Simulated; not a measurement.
# HgSnCu2Se4, PBE with spin-orbit coupling: a self-consistent calculation at fixed positions

Program: an electronic-structure code (development build), plane waves with its own PAW datasets. The cell is a known structure type with other elements put in, at an estimated volume. It was generated, and needn't be a real material.

## Input

Lengths are in Å, energies in eV and positions fractional. Keys for the starting density, mixing and convergence are left out.

```yaml
crystal:
  lattice:
    - [0.0, 5.900533, 0.0]
    - [5.900533, 0.0, 0.0]
    - [2.950267, 2.950267, -5.742123]
  atoms:
    - { symbol: Hg, position: [0.0, 0.0, 0.0] }
    - { symbol: Sn, position: [0.5, 0.5, 0.0] }
    - { symbol: Cu, position: [0.25, 0.75, 0.5] }
    - { symbol: Cu, position: [0.75, 0.25, 0.5] }
    - { symbol: Se, position: [0.60342, 0.60342, 0.27356] }
    - { symbol: Se, position: [0.39658, 0.87698, 0.72644] }
    - { symbol: Se, position: [0.12302, 0.12302, 0.27356] }
    - { symbol: Se, position: [0.87698, 0.39658, 0.72644] }
kpoints:
  mp_grid: { grid: [4, 4, 3], shift: [0.0, 0.0, 0.5] }
magnetization:
  noncollinear: true
  spin_orbit: true
scf:
  occupations: { method: fermi_dirac }
hamiltonian:
  pseudopotentials: { kind: paw_fr }
  xc: pbe
basis:
  ecutwfc: 420
```

## Result

- Free energy: -55010.5825 eV per cell, -6876.3228 eV per atom (its zero depends on the PAW datasets)
- Energy extrapolated to zero smearing: -55010.5746 eV per cell
- Valence electrons: 136
- k-points at the start of the run: 17
- Spin: spinor wavefunctions, with every site's spin moment under 0.01 μB

Electrons near each atom are the smooth valence density's integral over a sphere (radii in Å: Hg 1.40, Sn 1.40, Cu 1.40, Se 1.40). The spheres may overlap, only waves up to 11 Å⁻¹ are summed, and the values aren't ionic charges.

| Atom | Electrons |
|---|---|
| Hg 1 | 18.58 |
| Sn 2 | 12.33 |
| Cu 3 | 18.54 |
| Cu 4 | 18.54 |
| Se 5 | 15.10 |
| Se 6 | 15.10 |
| Se 7 | 15.10 |
| Se 8 | 15.10 |

Long-wave Fourier components of the smooth valence density, as its integral over the cell times exp(-iG·r), in electrons:

| h k l | d, Å | Re | Im |
|---|---|---|---|
| 0 0 1 | 5.742 | -14.4 | 0.00 |
| 0 1 0 | 5.248 | 3.38 | 0.00 |
| 1 0 0 | 5.248 | 3.38 | 0.00 |
| 0 1 1 | 5.248 | 3.38 | 0.00 |
| 1 0 1 | 5.248 | 3.38 | 0.00 |
| 1 1 1 | 4.172 | -7.11 | 0.00 |
| 1 -1 0 | 4.172 | -7.11 | 0.00 |
| 1 1 0 | 3.375 | 53.1 | -46.0 |
| 1 1 2 | 3.375 | 53.1 | 46.0 |
| 1 -1 1 | 3.375 | 53.1 | -46.0 |
| 1 -1 -1 | 3.375 | 53.1 | 46.0 |
| 0 1 -1 | 3.211 | 7.03 | 0.00 |
| 1 0 -1 | 3.211 | 7.03 | 0.00 |
| 0 1 2 | 3.211 | 7.03 | 0.00 |

This state isn't known to be the ground state.
